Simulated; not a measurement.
# Ce2B4O8Br2, PBE: a self-consistent calculation at fixed positions

Program: an electronic-structure code (development build), plane waves with its own PAW datasets. The cell is a known structure type with other elements put in, then strained and with its atoms displaced. It was generated, and needn't be a real material.

## Input

Lengths are in Å, energies in eV and positions fractional. Keys for the starting density, mixing and convergence are left out.

```yaml
crystal:
  lattice:
    - [4.218624, -0.01171, 0.0086]
    - [2.010167, 6.266587, -0.000808]
    - [0.125847, 1.125568, 7.984771]
  atoms:
    - { symbol: Ce, position: [0.179741, 0.054089, 0.216132] }
    - { symbol: Ce, position: [0.788766, 0.95094, 0.792562] }
    - { symbol: B, position: [0.464637, 0.423735, 0.191296] }
    - { symbol: B, position: [0.549815, 0.584969, 0.80254] }
    - { symbol: O, position: [0.829197, 0.857387, 0.084369] }
    - { symbol: O, position: [0.126837, 0.147954, 0.908826] }
    - { symbol: O, position: [0.655742, 0.237961, 0.216388] }
    - { symbol: O, position: [0.379304, 0.763313, 0.783726] }
    - { symbol: O, position: [0.535537, 0.600423, 0.20037] }
    - { symbol: O, position: [0.477852, 0.372183, 0.810228] }
    - { symbol: B, position: [0.799954, 0.668085, 0.127499] }
    - { symbol: B, position: [0.163023, 0.355717, 0.861648] }
    - { symbol: O, position: [0.101835, 0.449331, 0.171938] }
    - { symbol: O, position: [0.917435, 0.53566, 0.81582] }
    - { symbol: Br, position: [0.8431, 0.826746, 0.469225] }
    - { symbol: Br, position: [0.151758, 0.204937, 0.547215] }
kpoints:
  mp_grid: { grid: [5, 3, 3], shift: [0.5, 0.5, 0.0] }
magnetization:
  spin_polarized: false
scf:
  occupations: { method: fermi_dirac }
  lower_state_search: "off"
hamiltonian:
  pseudopotentials: { kind: paw }
  xc: pbe
basis:
  ecutwfc: 420
```

## Result

- Free energy: -23897.8577 eV per cell, -1493.6161 eV per atom (its zero depends on the PAW datasets)
- Energy extrapolated to zero smearing: -23897.5298 eV per cell
- Valence electrons: 98
- k-points at the start of the run: 23
- Spin: not polarised

Electrons near each atom are the smooth valence density's integral over a sphere (radii in Å: Ce 1.40, B 1.15, O 0.95, Br 1.40). The spheres may overlap, only waves up to 11 Å⁻¹ are summed, and the values aren't ionic charges.

| Atom | Electrons |
|---|---|
| Ce 1 | 9.35 |
| Ce 2 | 9.33 |
| B 3 | 5.96 |
| B 4 | 5.55 |
| O 5 | 5.95 |
| O 6 | 5.83 |
| O 7 | 6.05 |
| O 8 | 6.10 |
| O 9 | 6.09 |
| O 10 | 5.92 |
| B 11 | 4.87 |
| B 12 | 5.20 |
| O 13 | 5.84 |
| O 14 | 6.03 |
| Br 15 | 6.20 |
| Br 16 | 6.17 |

Long-wave Fourier components of the smooth valence density, as its integral over the cell times exp(-iG·r), in electrons:

| h k l | d, Å | Re | Im |
|---|---|---|---|
| 0 0 1 | 7.985 | 19.1 | 0.93 |
| 0 1 0 | 6.211 | 3.62 | -1.90 |
| 0 1 1 | 5.270 | -8.53 | -0.07 |
| 0 1 -1 | 4.603 | -0.04 | -0.56 |
| 1 0 0 | 4.019 | 5.57 | 2.28 |
| 0 0 2 | 3.993 | -26.1 | 0.02 |
| 1 1 0 | 3.968 | -4.27 | -0.64 |
| 1 1 1 | 3.646 | -1.22 | -2.44 |
| 1 0 -1 | 3.628 | 0.21 | 1.29 |
| 0 1 2 | 3.593 | 9.74 | 1.91 |
| 1 0 1 | 3.553 | 0.87 | 0.77 |
| 1 1 -1 | 3.467 | 0.88 | 2.20 |
| 0 1 -2 | 3.165 | 6.65 | 0.05 |
| 0 2 0 | 3.106 | 1.34 | 1.78 |

This state isn't known to be the ground state.
